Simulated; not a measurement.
# C6Al4Zr3, a composed functional: a self-consistent calculation at fixed positions

Program: an electronic-structure code (development build), plane waves with its own PAW datasets. The cell is strained, with displaced atoms. It was generated, and needn't be a real material.

## Input

Lengths are in Å, energies in eV and positions fractional. Keys for the starting density, mixing and convergence are left out.

```yaml
crystal:
  lattice:
    - [1.689693, 2.929365, -0.00822]
    - [-1.680125, 2.923841, 0.002374]
    - [-0.055315, -1.967678, 16.513875]
  atoms:
    - { symbol: C, position: [0.994947, 0.010879, 0.003867] }
    - { symbol: Al, position: [0.534642, 0.572766, 0.608263] }
    - { symbol: C, position: [0.40253, 0.360001, 0.168684] }
    - { symbol: Zr, position: [0.922332, 0.959942, 0.756961] }
    - { symbol: C, position: [0.249284, 0.221463, 0.658767] }
    - { symbol: Al, position: [0.500336, 0.395998, 0.340703] }
    - { symbol: C, position: [0.568241, 0.637168, 0.827732] }
    - { symbol: C, position: [0.506751, 0.477086, 0.493953] }
    - { symbol: Al, position: [0.010771, 0.05832, 0.222159] }
    - { symbol: C, position: [0.097327, 0.165322, 0.338825] }
    - { symbol: Al, position: [0.207468, 0.120225, 0.460121] }
    - { symbol: Zr, position: [0.257111, 0.308555, 0.918333] }
    - { symbol: Zr, position: [0.646244, 0.719418, 0.080557] }
kpoints:
  mp_grid: { grid: [6, 6, 1], shift: [0.0, 0.0, 0.0] }
magnetization:
  spin_polarized: false
scf:
  occupations: { method: gaussian, width: 0.0889 }
  lower_state_search: "off"
hamiltonian:
  pseudopotentials: { kind: paw }
  xc: { exchange: { pbe: 0.24, slater: 0.76 }, correlation: pbesol }
basis:
  ecutwfc: 420
```

## Result

- Free energy: -15728.4810 eV per cell, -1209.8832 eV per atom (its zero depends on the PAW datasets)
- Energy extrapolated to zero smearing: -15728.4786 eV per cell
- Valence electrons: 72
- k-points at the start of the run: 20
- Spin: not polarised

Electrons near each atom are the smooth valence density's integral over a sphere (radii in Å: C 1.06, Al 1.40, Zr 1.40). The spheres may overlap, only waves up to 11 Å⁻¹ are summed, and the values aren't ionic charges.

| Atom | Electrons |
|---|---|
| C 1 | 3.77 |
| Al 2 | 2.75 |
| C 3 | 3.80 |
| Zr 4 | 10.24 |
| C 5 | 3.71 |
| Al 6 | 3.15 |
| C 7 | 3.79 |
| C 8 | 3.91 |
| Al 9 | 2.84 |
| C 10 | 4.17 |
| Al 11 | 2.92 |
| Zr 12 | 10.16 |
| Zr 13 | 10.26 |

Long-wave Fourier components of the smooth valence density, as its integral over the cell times exp(-iG·r), in electrons:

| h k l | d, Å | Re | Im |
|---|---|---|---|
| 0 0 1 | 16.512 | 14.4 | 7.39 |
| 0 0 2 | 8.256 | 0.20 | 1.15 |
| 0 0 3 | 5.504 | -0.10 | -8.37 |
| 0 0 4 | 4.128 | 0.01 | -1.23 |
| 0 0 5 | 3.302 | -7.24 | 5.00 |
| 1 1 -1 | 2.922 | -1.58 | -1.41 |
| 1 0 0 | 2.918 | -1.13 | -2.85 |
| 0 1 0 | 2.912 | 0.97 | -3.87 |
| 1 0 -1 | 2.906 | -1.72 | -3.10 |
| 1 1 0 | 2.906 | -0.86 | -1.34 |
| 0 1 -1 | 2.895 | -0.14 | -0.85 |
| 1 1 -2 | 2.849 | -3.57 | -4.84 |
| 1 0 1 | 2.842 | 0.11 | 5.39 |
| 0 1 1 | 2.841 | 0.43 | 6.79 |

This state isn't known to be the ground state.
